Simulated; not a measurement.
# C2Th, r2SCAN: a self-consistent calculation at fixed positions

Program: an electronic-structure code (development build), plane waves with its own PAW datasets. The cell is a known structure type with other elements put in, at an estimated volume. It was generated, and needn't be a real material.

## Input

Lengths are in Å, energies in eV and positions fractional. Keys for the starting density, mixing and convergence are left out.

```yaml
crystal:
  lattice:
    - [0.0, 3.781949, 0.0]
    - [3.781949, 0.0, 0.0]
    - [1.890975, 1.890975, -3.190698]
  atoms:
    - { symbol: C, position: [0.396, 0.396, 0.208] }
    - { symbol: C, position: [0.604, 0.604, 0.792] }
    - { symbol: Th, position: [0.0, 0.0, 0.0] }
kpoints:
  mp_grid: { grid: [6, 6, 6], shift: [0.0, 0.0, 0.0] }
magnetization:
  spin_polarized: false
scf:
  occupations: { method: fermi_dirac }
  lower_state_search: "off"
hamiltonian:
  pseudopotentials: { kind: paw }
  xc: r2scan
basis:
  ecutwfc: 500
```

## Result

- Free energy: -13748.9967 eV per cell, -4582.9989 eV per atom (its zero depends on the PAW datasets)
- Energy extrapolated to zero smearing: -13748.9805 eV per cell
- Valence electrons: 20
- k-points at the start of the run: 30
- Spin: not polarised

Electrons near each atom are the smooth valence density's integral over a sphere (radii in Å: C 1.06, Th 1.40). The spheres may overlap, only waves up to 11 Å⁻¹ are summed, and the values aren't ionic charges.

| Atom | Electrons |
|---|---|
| C 1 | 4.26 |
| C 2 | 4.26 |
| Th 3 | 8.57 |

Long-wave Fourier components of the smooth valence density, as the integral over the cell of the density times exp(-iG·r), in electrons:

| h k l | d, Å | Re | Im |
|---|---|---|---|
| 0 1 0 | 3.253 | 0.38 | 0.00 |
| 0 1 1 | 3.253 | 0.38 | 0.00 |
| 1 0 0 | 3.253 | 0.38 | 0.00 |
| 1 0 1 | 3.253 | 0.38 | 0.00 |
| 0 0 1 | 3.191 | 5.32 | 0.00 |
| 1 1 1 | 2.674 | 7.21 | 0.00 |
| 1 -1 0 | 2.674 | 7.21 | 0.00 |
| 1 1 0 | 2.050 | 1.83 | 0.00 |
| 1 1 2 | 2.050 | 1.83 | 0.00 |
| 1 -1 1 | 2.050 | 1.83 | 0.00 |
| 1 -1 -1 | 2.050 | 1.83 | 0.00 |
| 0 2 1 | 1.891 | 2.86 | 0.00 |
| 2 0 1 | 1.891 | 2.86 | 0.00 |
| 0 1 2 | 1.854 | 1.38 | 0.00 |

This state isn't known to be the ground state.
